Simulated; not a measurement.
# Sc2Ag3Sn3, a composed functional: a self-consistent calculation at fixed positions

Program: an electronic-structure code (development build), plane waves with its own PAW datasets. The cell is a crystal's, with a point defect. It was generated, and needn't be a real material.

## Input

Lengths are in Å, energies in eV and positions fractional. Keys for the starting density, mixing and convergence are left out.

```yaml
crystal:
  lattice:
    - [3.588167, 6.212116, 0.008813]
    - [-3.576921, 6.205623, 0.010538]
    - [-0.001057, 0.006845, 4.394276]
  atoms:
    - { symbol: Sc, position: [0.610519, 0.399428, 0.45119] }
    - { symbol: Sc, position: [0.016509, 0.591182, 0.470815] }
    - { symbol: Ag, position: [0.289778, 0.702084, 0.022053] }
    - { symbol: Ag, position: [0.755949, 0.986705, 0.076272] }
    - { symbol: Ag, position: [0.018711, 0.245846, 0.925721] }
    - { symbol: Sn, position: [0.680356, 0.640839, 0.994556] }
    - { symbol: Sn, position: [0.348807, 0.305511, 0.9887] }
    - { symbol: Sn, position: [0.936142, 0.033368, 0.542449] }
kpoints:
  mp_grid: { grid: [3, 3, 4], shift: [0.5, 0.5, 0.0] }
magnetization:
  spin_polarized: false
scf:
  occupations: { method: fermi_dirac }
  lower_state_search: "off"
hamiltonian:
  pseudopotentials: { kind: paw }
  xc:
    exchange: { pbe: { weight: 1.0, kappa: 0.655, mu: 0.1406 } }
    correlation: { pbe: { weight: 1.0, beta: 0.0524 } }
basis:
  ecutwfc: 420
```

## Result

- Free energy: -44705.6851 eV per cell, -5588.2106 eV per atom (its zero depends on the PAW datasets)
- Energy extrapolated to zero smearing: -44705.5985 eV per cell
- Valence electrons: 121
- k-points at the start of the run: 19
- Spin: not polarised

Electrons near each atom are the smooth valence density's integral over a sphere (radii in Å: Sc 1.40, Ag 1.40, Sn 1.40). The spheres may overlap, only waves up to 11 Å⁻¹ are summed, and the values aren't ionic charges.

| Atom | Electrons |
|---|---|
| Sc 1 | 9.60 |
| Sc 2 | 9.37 |
| Ag 3 | 18.11 |
| Ag 4 | 18.22 |
| Ag 5 | 18.20 |
| Sn 6 | 12.40 |
| Sn 7 | 12.37 |
| Sn 8 | 12.54 |

Long-wave Fourier components of the smooth valence density, as its integral over the cell times exp(-iG·r), in electrons:

| h k l | d, Å | Re | Im |
|---|---|---|---|
| 1 0 0 | 6.211 | 14.4 | 9.38 |
| 1 1 0 | 6.209 | 16.5 | 7.53 |
| 0 1 0 | 6.201 | -2.93 | -4.31 |
| 0 0 1 | 4.394 | 38.0 | -2.41 |
| 1 1 1 | 3.592 | 5.61 | -7.22 |
| 1 0 1 | 3.589 | -3.96 | -0.11 |
| 0 1 1 | 3.589 | 11.1 | 1.56 |
| 2 1 0 | 3.587 | -3.58 | -12.7 |
| 1 0 -1 | 3.585 | -15.8 | -17.5 |
| 1 -1 0 | 3.583 | 12.7 | 25.6 |
| 0 1 -1 | 3.582 | -7.03 | 3.24 |
| 1 1 -1 | 3.582 | -20.2 | -4.23 |
| 1 2 0 | 3.581 | 2.87 | 21.8 |
| 2 0 0 | 3.106 | -6.54 | 4.12 |

This state isn't known to be the ground state.
